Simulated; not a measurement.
# Bi2, r2SCAN: a self-consistent calculation at fixed positions

Program: an electronic-structure code (development build), plane waves with its own PAW datasets. The system is an isolated atom, molecule or cluster in a periodic box.

## Input

Lengths are in Å, energies in eV and positions fractional. Keys for the starting density, mixing and convergence are left out.

```yaml
crystal:
  lattice:
    - [11.71681, 0.0, 0.0]
    - [0.0, 10.039236, 0.0]
    - [0.0, 0.0, 12.362673]
  atoms:
    - { symbol: Bi, position: [0.460656, 0.144077, 0.767449] }
    - { symbol: Bi, position: [0.720048, 0.049115, 0.805357] }
kpoints:
  mp_grid: { grid: [1, 1, 1], shift: [0.0, 0.0, 0.0] }
magnetization:
  spin_polarized: false
scf:
  occupations: { method: methfessel_paxton, width: 0.0107 }
  lower_state_search: "off"
hamiltonian:
  pseudopotentials: { kind: paw }
  xc: r2scan
basis:
  ecutwfc: 500
```

## Result

- Free energy: -24818.2576 eV per cell, -12409.1288 eV per atom (its zero depends on the PAW datasets)
- Energy extrapolated to zero smearing: -24818.2576 eV per cell
- Valence electrons: 30
- k-points at the start of the run: 1
- Spin: not polarised

Electrons near each atom are the smooth valence density's integral over a sphere (radii in Å: Bi 1.40). The spheres may overlap, only waves up to 11 Å⁻¹ are summed, and the values aren't ionic charges.

| Atom | Electrons |
|---|---|
| Bi 1 | 12.63 |
| Bi 2 | 12.63 |

Long-wave Fourier components of the smooth valence density, as its integral over the cell times exp(-iG·r), in electrons:

| h k l | d, Å | Re | Im |
|---|---|---|---|
| 0 0 1 | 12.363 | 6.44 | 27.7 |
| 1 0 0 | 11.717 | -16.6 | 10.6 |
| 0 1 0 | 10.039 | 22.0 | -15.3 |
| 1 0 1 | 8.504 | -11.7 | -11.4 |
| 1 0 -1 | 8.504 | 6.97 | 19.8 |
| 0 1 1 | 7.793 | 19.5 | 17.6 |
| 0 1 -1 | 7.793 | -9.03 | -22.7 |
| 1 1 0 | 7.624 | -8.94 | 21.4 |
| 1 -1 0 | 7.624 | -12.0 | -0.47 |
| 1 1 1 | 6.489 | -20.3 | -3.42 |
| 1 1 -1 | 6.489 | 19.1 | 13.8 |
| 1 -1 1 | 6.489 | -1.63 | -8.51 |
| 1 -1 -1 | 6.489 | -3.71 | 13.5 |
| 0 0 2 | 6.181 | -21.9 | 10.8 |

This state isn't known to be the ground state.
